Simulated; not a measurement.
# Ge2Ce2Cu2, r2SCAN: a self-consistent calculation at fixed positions

Program: an electronic-structure code (development build), plane waves with its own PAW datasets. The cell is a slab in vacuum. It was generated, and needn't be a real material.

## Input

Lengths are in Å, energies in eV and positions fractional. Keys for the starting density, mixing and convergence are left out.

```yaml
crystal:
  lattice:
    - [4.364989, 0.0, 0.0]
    - [0.030811, -8.059286, 0.0]
    - [0.0, 0.0, 19.774107]
  atoms:
    - { symbol: Ge, position: [0.541086, 0.253306, 0.50365807] }
    - { symbol: Ge, position: [0.053909, 0.721324, 0.57014494] }
    - { symbol: Ce, position: [0.059055, 0.013644, 0.43723495] }
    - { symbol: Ce, position: [0.171381, 0.483585, 0.42985506] }
    - { symbol: Cu, position: [0.547191, 0.738566, 0.52220671] }
    - { symbol: Cu, position: [0.159687, 0.285312, 0.55168818] }
kpoints:
  mp_grid: { grid: [4, 3, 1], shift: [0.0, 0.0, 0.0] }
magnetization:
  spin_polarized: false
scf:
  occupations: { method: fermi_dirac }
  lower_state_search: standard
hamiltonian:
  pseudopotentials: { kind: paw }
  xc: r2scan
efield:
  axis: 3
  dipole_correction: true
basis:
  ecutwfc: 500
```

## Result

- Free energy: -35041.5545 eV per cell, -5840.2591 eV per atom (its zero depends on the PAW datasets)
- Energy extrapolated to zero smearing: -35041.1974 eV per cell
- Valence electrons: 90
- k-points at the start of the run: 7
- Spin: not polarised

Electrons near each atom are the smooth valence density's integral over a sphere (radii in Å: Ge 1.40, Ce 1.40, Cu 1.40). The spheres may overlap, only waves up to 11 Å⁻¹ are summed, and the values aren't ionic charges.

| Atom | Electrons |
|---|---|
| Ge 1 | 13.45 |
| Ge 2 | 12.70 |
| Ce 3 | 9.20 |
| Ce 4 | 9.25 |
| Cu 5 | 18.38 |
| Cu 6 | 18.74 |

Long-wave Fourier components of the smooth valence density, as the integral over the cell of the density times exp(-iG·r), in electrons:

| h k l | d, Å | Re | Im |
|---|---|---|---|
| 0 0 1 | 19.774 | -84.3 | 5.51 |
| 0 0 2 | 9.887 | 69.0 | -11.4 |
| 0 1 0 | 8.059 | -7.93 | -1.72 |
| 0 1 1 | 7.463 | 4.37 | -0.02 |
| 0 1 -1 | 7.463 | 10.1 | 4.05 |
| 0 0 3 | 6.591 | -48.5 | 17.3 |
| 0 1 2 | 6.247 | -0.60 | 1.17 |
| 0 1 -2 | 6.247 | -10.3 | -6.61 |
| 0 1 3 | 5.102 | -2.36 | -1.90 |
| 0 1 -3 | 5.102 | 8.38 | 8.80 |
| 0 0 4 | 4.944 | 27.6 | -22.1 |
| 1 0 0 | 4.365 | 2.47 | -18.8 |
| 1 0 1 | 4.262 | 1.48 | 17.9 |
| 1 0 -1 | 4.262 | -1.98 | 15.7 |

This state isn't known to be the ground state. Spin polarisation was switched off, and a magnetic state may lie much lower.
